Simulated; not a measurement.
# Sn2Ta6, a composed functional: a self-consistent calculation at fixed positions

Program: an electronic-structure code (development build), plane waves with its own PAW datasets. The cell matches entry 4123983 of the Crystallography Open Database, at 1.019 times its volume per atom.

## Input

Lengths are in Å, energies in eV and positions fractional. Keys for the starting density, mixing and convergence are left out.

```yaml
crystal:
  lattice:
    - [5.308461, 0.0, 0.0]
    - [0.0, 5.308461, 0.0]
    - [0.0, 0.0, 5.308461]
  atoms:
    - { symbol: Sn, position: [0.0, 0.0, 0.0] }
    - { symbol: Sn, position: [0.5, 0.5, 0.5] }
    - { symbol: Ta, position: [0.25, 0.0, 0.5] }
    - { symbol: Ta, position: [0.5, 0.75, 0.0] }
    - { symbol: Ta, position: [0.75, 0.0, 0.5] }
    - { symbol: Ta, position: [0.5, 0.25, 0.0] }
    - { symbol: Ta, position: [0.0, 0.5, 0.75] }
    - { symbol: Ta, position: [0.0, 0.5, 0.25] }
kpoints:
  mp_grid: { grid: [4, 4, 4], shift: [0.5, 0.5, 0.5] }
magnetization:
  spin_polarized: false
scf:
  occupations: { method: gaussian, width: 0.2654 }
  lower_state_search: "off"
hamiltonian:
  pseudopotentials: { kind: paw }
  xc: { exchange: b88, correlation: pbe }
basis:
  ecutwfc: 420
```

## Result

- Free energy: -71899.8710 eV per cell, -8987.4839 eV per atom (its zero depends on the PAW datasets)
- Energy extrapolated to zero smearing: -71899.7197 eV per cell
- Valence electrons: 106
- k-points at the start of the run: 4
- Spin: not polarised

Electrons near each atom are the smooth valence density's integral over a sphere (radii in Å: Sn 1.40, Ta 1.40). The spheres may overlap, only waves up to 11 Å⁻¹ are summed, and the values aren't ionic charges.

| Atom | Electrons |
|---|---|
| Sn 1 | 12.61 |
| Sn 2 | 12.61 |
| Ta 3 | 11.29 |
| Ta 4 | 11.29 |
| Ta 5 | 11.29 |
| Ta 6 | 11.29 |
| Ta 7 | 11.29 |
| Ta 8 | 11.29 |

Long-wave Fourier components of the smooth valence density, as its integral over the cell times exp(-iG·r), in electrons:

| h k l | d, Å | Re | Im |
|---|---|---|---|
| 0 1 1 | 3.754 | 2.78 | 0.00 |
| 0 1 -1 | 3.754 | 2.78 | 0.00 |
| 1 0 1 | 3.754 | 2.78 | 0.00 |
| 1 0 -1 | 3.754 | 2.78 | 0.00 |
| 1 1 0 | 3.754 | 2.78 | 0.00 |
| 1 -1 0 | 3.754 | 2.78 | 0.00 |
| 0 0 2 | 2.654 | 25.9 | 0.00 |
| 0 2 0 | 2.654 | 25.9 | 0.00 |
| 2 0 0 | 2.654 | 25.9 | 0.00 |
| 0 1 2 | 2.374 | 18.7 | 0.00 |
| 0 1 -2 | 2.374 | 18.7 | 0.00 |
| 0 2 1 | 2.374 | -18.7 | 0.00 |
| 0 2 -1 | 2.374 | -18.7 | 0.00 |
| 1 0 2 | 2.374 | -18.7 | 0.00 |

This state isn't known to be the ground state.
